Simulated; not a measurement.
# LuAl2Si2, PBE: a self-consistent calculation at fixed positions

Program: an electronic-structure code (development build), plane waves with its own PAW datasets. The cell is a known structure type with other elements put in, then strained and with its atoms displaced. It was generated, and needn't be a real material.

## Input

Lengths are in Å, energies in eV and positions fractional. Keys for the starting density, mixing and convergence are left out.

```yaml
crystal:
  lattice:
    - [1.90446, 3.51083, 0.151809]
    - [-2.10166, 3.624683, 0.128528]
    - [0.03692, 0.256672, 6.669263]
  atoms:
    - { symbol: Lu, position: [0.994403, 0.052535, 0.979956] }
    - { symbol: Al, position: [0.371462, 0.299634, 0.646134] }
    - { symbol: Al, position: [0.660687, 0.682744, 0.333341] }
    - { symbol: Si, position: [0.332177, 0.379049, 0.23239] }
    - { symbol: Si, position: [0.673368, 0.674057, 0.714718] }
kpoints:
  mp_grid: { grid: [5, 5, 3], shift: [0.5, 0.0, 0.5] }
magnetization:
  spin_polarized: false
scf:
  occupations: { method: fermi_dirac }
  lower_state_search: "off"
hamiltonian:
  pseudopotentials: { kind: paw }
  xc: pbe
basis:
  ecutwfc: 420
```

## Result

- Free energy: -17080.0535 eV per cell, -3416.0107 eV per atom (its zero depends on the PAW datasets)
- Energy extrapolated to zero smearing: -17080.0198 eV per cell
- Valence electrons: 39
- k-points at the start of the run: 38
- Spin: not polarised

Electrons near each atom are the smooth valence density's integral over a sphere (radii in Å: Lu 1.40, Al 1.40, Si 1.40). The spheres may overlap, only waves up to 11 Å⁻¹ are summed, and the values aren't ionic charges.

| Atom | Electrons |
|---|---|
| Lu 1 | 22.93 |
| Al 2 | 2.33 |
| Al 3 | 2.28 |
| Si 4 | 3.59 |
| Si 5 | 3.67 |

Long-wave Fourier components of the smooth valence density, as its integral over the cell times exp(-iG·r), in electrons:

| h k l | d, Å | Re | Im |
|---|---|---|---|
| 0 0 1 | 6.654 | 19.8 | 2.65 |
| 0 1 0 | 3.575 | 15.1 | -5.81 |
| 1 1 0 | 3.555 | 15.7 | -5.17 |
| 1 0 0 | 3.405 | 15.9 | 0.78 |
| 0 0 2 | 3.327 | 14.2 | 3.49 |
| 1 1 1 | 3.243 | 19.7 | -3.10 |
| 0 1 1 | 3.184 | 16.6 | -3.47 |
| 0 1 -1 | 3.115 | 17.0 | -8.45 |
| 1 0 1 | 3.095 | 16.3 | 2.42 |
| 1 1 -1 | 3.039 | 14.9 | -6.44 |
| 1 0 -1 | 2.972 | 18.5 | -1.83 |
| 1 1 2 | 2.530 | 16.0 | -0.54 |
| 0 1 2 | 2.468 | 15.6 | -1.09 |
| 1 0 2 | 2.441 | 14.8 | 4.43 |

This state isn't known to be the ground state.
